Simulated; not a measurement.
# Sc, PBE: a self-consistent calculation at fixed positions

Program: an electronic-structure code (development build), plane waves with its own PAW datasets. The system is an isolated atom, molecule or cluster in a periodic box.

## Input

Lengths are in Å, energies in eV and positions fractional. Keys for the starting density, mixing and convergence are left out.

```yaml
crystal:
  lattice:
    - [10.218579, 0.0, 0.0]
    - [0.0, 10.218579, 0.0]
    - [0.0, 0.0, 10.218579]
  atoms:
    - { symbol: Sc, position: [0.5, 0.5, 0.5], spin: 2.0 }
kpoints:
  mp_grid: { grid: [1, 1, 1], shift: [0.0, 0.0, 0.0] }
magnetization:
  spin_polarized: true
scf:
  occupations: { method: gaussian, width: 0.0117 }
hamiltonian:
  pseudopotentials: { kind: paw }
  xc: pbe
basis:
  ecutwfc: 420
total_charge: -1
```

## Result

- Free energy: -2133.3897 eV per cell, -2133.3897 eV per atom (its zero depends on the PAW datasets)
- Energy extrapolated to zero smearing: -2133.3897 eV per cell
- Valence electrons: 12
- k-points at the start of the run: 1
- Spin: collinear
- Total spin moment of the cell: about 2.0 μB

Electrons near each atom are the smooth valence density's integral over a sphere (radii in Å: Sc 1.40). The spheres may overlap, only waves up to 11 Å⁻¹ are summed, and the values aren't ionic charges. The spin moments are the program's own, from other spheres that don't overlap.

| Atom | Electrons | Spin moment, μB |
|---|---|---|
| Sc 1 | 9.44 | 1.94 |

Long-wave Fourier components of the smooth valence density, as its integral over the cell times exp(-iG·r), in electrons:

| h k l | d, Å | Re | Im |
|---|---|---|---|
| 0 0 1 | 10.219 | -10.7 | 0.00 |
| 0 1 0 | 10.219 | -10.7 | 0.00 |
| 1 0 0 | 10.219 | -10.7 | 0.00 |
| 0 1 1 | 7.226 | 9.79 | 0.00 |
| 0 1 -1 | 7.226 | 9.79 | 0.00 |
| 1 0 1 | 7.226 | 9.79 | 0.00 |
| 1 0 -1 | 7.226 | 9.79 | 0.00 |
| 1 1 0 | 7.226 | 9.79 | 0.00 |
| 1 -1 0 | 7.226 | 9.79 | 0.00 |
| 1 1 1 | 5.900 | -9.12 | 0.00 |
| 1 1 -1 | 5.900 | -9.12 | 0.00 |
| 1 -1 1 | 5.900 | -9.12 | 0.00 |
| 1 -1 -1 | 5.900 | -9.12 | 0.00 |
| 0 0 2 | 5.109 | 8.79 | 0.00 |

This state isn't known to be the ground state.
